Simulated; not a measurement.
# Ni4S8, a composed functional: a self-consistent calculation at fixed positions

Program: an electronic-structure code (development build), plane waves with its own PAW datasets. The cell is disordered. It was generated, and needn't be a real material.

## Input

Lengths are in Å, energies in eV and positions fractional. Keys for the starting density, mixing and convergence are left out.

```yaml
crystal:
  lattice:
    - [5.990251, -0.133099, -0.578692]
    - [0.454524, 6.455813, -0.258721]
    - [0.366441, 0.797879, 4.774057]
  atoms:
    - { symbol: Ni, position: [0.10549, 0.219844, 0.134806] }
    - { symbol: Ni, position: [0.060616, 0.93976, 0.755525] }
    - { symbol: Ni, position: [0.673789, 0.211642, 0.171221] }
    - { symbol: Ni, position: [0.378849, 0.510057, 0.242383] }
    - { symbol: S, position: [0.34243, 0.280597, 0.706504] }
    - { symbol: S, position: [0.404908, 0.948316, 0.052258] }
    - { symbol: S, position: [0.650073, 0.032322, 0.670602] }
    - { symbol: S, position: [0.942978, 0.324385, 0.597512] }
    - { symbol: S, position: [0.825023, 0.585626, 0.89293] }
    - { symbol: S, position: [0.398099, 0.68133, 0.744023] }
    - { symbol: S, position: [0.658609, 0.754927, 0.382261] }
    - { symbol: S, position: [0.04583, 0.708329, 0.374322] }
kpoints:
  mp_grid: { grid: [3, 3, 4], shift: [0.0, 0.0, 0.0] }
magnetization:
  spin_polarized: false
scf:
  occupations: { method: gaussian, width: 0.0233 }
  lower_state_search: "off"
hamiltonian:
  pseudopotentials: { kind: paw }
  xc: { exchange: { pbe: 0.51, b88: 0.49 }, correlation: lyp }
basis:
  ecutwfc: 420
```

## Result

- Free energy: -30604.9062 eV per cell, -2550.4088 eV per atom (its zero depends on the PAW datasets)
- Energy extrapolated to zero smearing: -30604.9045 eV per cell
- Valence electrons: 120
- k-points at the start of the run: 19
- Spin: not polarised

Electrons near each atom are the smooth valence density's integral over a sphere (radii in Å: Ni 1.38, S 1.32). The spheres may overlap, only waves up to 11 Å⁻¹ are summed, and the values aren't ionic charges.

| Atom | Electrons |
|---|---|
| Ni 1 | 17.29 |
| Ni 2 | 17.35 |
| Ni 3 | 17.28 |
| Ni 4 | 17.41 |
| S 5 | 5.25 |
| S 6 | 5.39 |
| S 7 | 5.31 |
| S 8 | 5.18 |
| S 9 | 5.13 |
| S 10 | 5.27 |
| S 11 | 5.35 |
| S 12 | 5.23 |

Long-wave Fourier components of the smooth valence density, as its integral over the cell times exp(-iG·r), in electrons:

| h k l | d, Å | Re | Im |
|---|---|---|---|
| 0 1 0 | 6.412 | 4.85 | -17.4 |
| 1 0 0 | 6.009 | 4.28 | -10.2 |
| 0 0 1 | 4.811 | 13.8 | -16.0 |
| 1 1 0 | 4.510 | 21.6 | 3.57 |
| 1 -1 0 | 4.269 | 13.0 | 8.69 |
| 0 1 1 | 4.116 | -17.3 | 6.07 |
| 1 0 -1 | 3.812 | 0.56 | -20.9 |
| 1 0 1 | 3.702 | 1.43 | 15.3 |
| 0 1 -1 | 3.627 | 26.1 | -35.8 |
| 1 1 1 | 3.411 | 9.32 | -8.85 |
| 1 -1 -1 | 3.381 | -20.3 | -4.46 |
| 0 2 0 | 3.206 | -6.52 | -5.84 |
| 1 1 -1 | 3.182 | -6.59 | -5.81 |
| 1 -1 1 | 3.034 | 20.3 | 4.36 |

This state isn't known to be the ground state.
